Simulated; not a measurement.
# K2F6RhNa, LDA +U: a self-consistent calculation at fixed positions

Program: an electronic-structure code (development build), plane waves with its own PAW datasets. The cell matches entry 1539957 of the Crystallography Open Database, at 0.987 times its volume per atom.

## Input

Lengths are in Å, energies in eV and positions fractional. Keys for the starting density, mixing and convergence are left out.

```yaml
crystal:
  lattice:
    - [0.0, 4.162211, 4.162211]
    - [4.162211, 0.0, 4.162211]
    - [4.162211, 4.162211, 0.0]
  atoms:
    - { symbol: K, position: [0.25, 0.25, 0.25] }
    - { symbol: K, position: [0.75, 0.75, 0.75] }
    - { symbol: F, position: [0.762, 0.238, 0.238] }
    - { symbol: F, position: [0.238, 0.762, 0.238] }
    - { symbol: F, position: [0.238, 0.762, 0.762] }
    - { symbol: F, position: [0.762, 0.238, 0.762] }
    - { symbol: F, position: [0.238, 0.238, 0.762] }
    - { symbol: F, position: [0.762, 0.762, 0.238] }
    - { symbol: Rh, position: [0.0, 0.0, 0.0] }
    - { symbol: Na, position: [0.5, 0.5, 0.5] }
kpoints:
  mp_grid: { grid: [4, 4, 4], shift: [0.0, 0.0, 0.0] }
magnetization:
  spin_polarized: true
scf:
  occupations: { method: fermi_dirac }
hamiltonian:
  pseudopotentials: { kind: paw }
  xc: lda
  hubbard:
    projectors: all-electron-ortho-atomic
    sites: [{ species: Rh, l: d, u_eff: 0.94 }]
    double_counting: amf
basis:
  ecutwfc: 420
```

## Result

- Free energy: -15507.9732 eV per cell, -1550.7973 eV per atom (its zero depends on the PAW datasets)
- Energy extrapolated to zero smearing: -15507.9732 eV per cell
- Valence electrons: 86
- k-points at the start of the run: 8
- Spin: collinear, with every site's spin moment under 0.01 μB

Electrons near each atom are the smooth valence density's integral over a sphere (radii in Å: K 1.40, F 0.96, Rh 1.40, Na 1.40). The spheres may overlap, only waves up to 11 Å⁻¹ are summed, and the values aren't ionic charges.

| Atom | Electrons |
|---|---|
| K 1 | 7.81 |
| K 2 | 7.81 |
| F 3 | 6.69 |
| F 4 | 6.69 |
| F 5 | 6.69 |
| F 6 | 6.69 |
| F 7 | 6.69 |
| F 8 | 6.69 |
| Rh 9 | 16.70 |
| Na 10 | 8.66 |

Eigenvalues of the Hubbard occupation matrices (spin up; spin down):

- Rh 9 4d: 0.34 0.34 0.99 0.99 0.99; 0.34 0.34 0.99 0.99 0.99

Long-wave Fourier components of the smooth valence density, as its integral over the cell times exp(-iG·r), in electrons:

| h k l | d, Å | Re | Im |
|---|---|---|---|
| 0 0 1 | 4.806 | 8.88 | 0.00 |
| 0 1 0 | 4.806 | 8.88 | 0.00 |
| 1 0 0 | 4.806 | 8.88 | 0.00 |
| 1 1 1 | 4.806 | 8.88 | 0.00 |
| 0 1 1 | 4.162 | 20.2 | 0.00 |
| 1 0 1 | 4.162 | 20.2 | 0.00 |
| 1 1 0 | 4.162 | 20.2 | 0.00 |
| 0 1 -1 | 2.943 | 16.2 | 0.00 |
| 1 0 -1 | 2.943 | 16.2 | 0.00 |
| 1 1 2 | 2.943 | 16.2 | 0.00 |
| 1 2 1 | 2.943 | 16.2 | 0.00 |
| 1 -1 0 | 2.943 | 16.2 | 0.00 |
| 2 1 1 | 2.943 | 16.2 | 0.00 |
| 0 1 2 | 2.510 | 2.07 | 0.00 |

This state isn't known to be the ground state.
